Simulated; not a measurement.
# Ca7N2Co3, r2SCAN: a self-consistent calculation at fixed positions

Program: an electronic-structure code (development build), plane waves with its own PAW datasets. The cell is a known structure type with other elements put in, at an estimated volume. It was generated, and needn't be a real material.

## Input

Lengths are in Å, energies in eV and positions fractional. Keys for the starting density, mixing and convergence are left out.

```yaml
crystal:
  lattice:
    - [4.552422, 0.0, 0.0]
    - [2.276211, -11.501973, 0.0]
    - [0.0, 0.0, -4.533841]
  atoms:
    - { symbol: Ca, position: [0.0, 0.0, 0.0] }
    - { symbol: "N", position: [0.1027, 0.7946, 0.0] }
    - { symbol: "N", position: [0.8973, 0.2054, 0.0] }
    - { symbol: Ca, position: [0.40004, 0.19992, 0.0] }
    - { symbol: Ca, position: [0.59996, 0.80008, 0.0] }
    - { symbol: Ca, position: [0.1982, 0.6036, 0.0] }
    - { symbol: Ca, position: [0.8018, 0.3964, 0.0] }
    - { symbol: Co, position: [0.29317, 0.41366, 0.5] }
    - { symbol: Co, position: [0.70683, 0.58634, 0.5] }
    - { symbol: Co, position: [0.5, 0.0, 0.5] }
    - { symbol: Ca, position: [0.0998, 0.8004, 0.5] }
    - { symbol: Ca, position: [0.9002, 0.1996, 0.5] }
kpoints:
  mp_grid: { grid: [4, 2, 4], shift: [0.5, 0.5, 0.0] }
magnetization:
  spin_polarized: false
scf:
  occupations: { method: cold, width: 0.0124 }
  lower_state_search: "off"
hamiltonian:
  pseudopotentials: { kind: paw }
  xc: r2scan
basis:
  ecutwfc: 500
```

## Result

- Free energy: -28913.9061 eV per cell, -2409.4922 eV per atom (its zero depends on the PAW datasets)
- Energy extrapolated to zero smearing: -28913.9057 eV per cell
- Valence electrons: 131
- k-points at the start of the run: 12
- Spin: not polarised

Electrons near each atom are the smooth valence density's integral over a sphere (radii in Å: Ca 1.40, N 1.02, Co 1.39). The spheres may overlap, only waves up to 11 Å⁻¹ are summed, and the values aren't ionic charges.

| Atom | Electrons |
|---|---|
| Ca 1 | 8.66 |
| N 2 | 4.99 |
| N 3 | 4.99 |
| Ca 4 | 8.71 |
| Ca 5 | 8.71 |
| Ca 6 | 8.67 |
| Ca 7 | 8.67 |
| Co 8 | 16.20 |
| Co 9 | 16.20 |
| Co 10 | 16.29 |
| Ca 11 | 8.72 |
| Ca 12 | 8.72 |

Long-wave Fourier components of the smooth valence density, as its integral over the cell times exp(-iG·r), in electrons:

| h k l | d, Å | Re | Im |
|---|---|---|---|
| 0 1 0 | 11.502 | -2.94 | 0.00 |
| 0 2 0 | 5.751 | 8.15 | 0.00 |
| 0 0 1 | 4.534 | -13.2 | 0.00 |
| 1 0 0 | 4.466 | -3.45 | 0.00 |
| 1 1 0 | 4.466 | -3.45 | 0.00 |
| 0 1 1 | 4.218 | 8.58 | 0.00 |
| 0 1 -1 | 4.218 | 8.58 | 0.00 |
| 1 2 0 | 3.914 | -1.05 | 0.00 |
| 1 -1 0 | 3.914 | -1.05 | 0.00 |
| 0 3 0 | 3.834 | -0.72 | 0.00 |
| 0 2 1 | 3.561 | -23.6 | 0.00 |
| 0 2 -1 | 3.561 | -23.6 | 0.00 |
| 1 3 0 | 3.236 | -28.6 | 0.00 |
| 1 -2 0 | 3.236 | -28.6 | 0.00 |

This state isn't known to be the ground state.
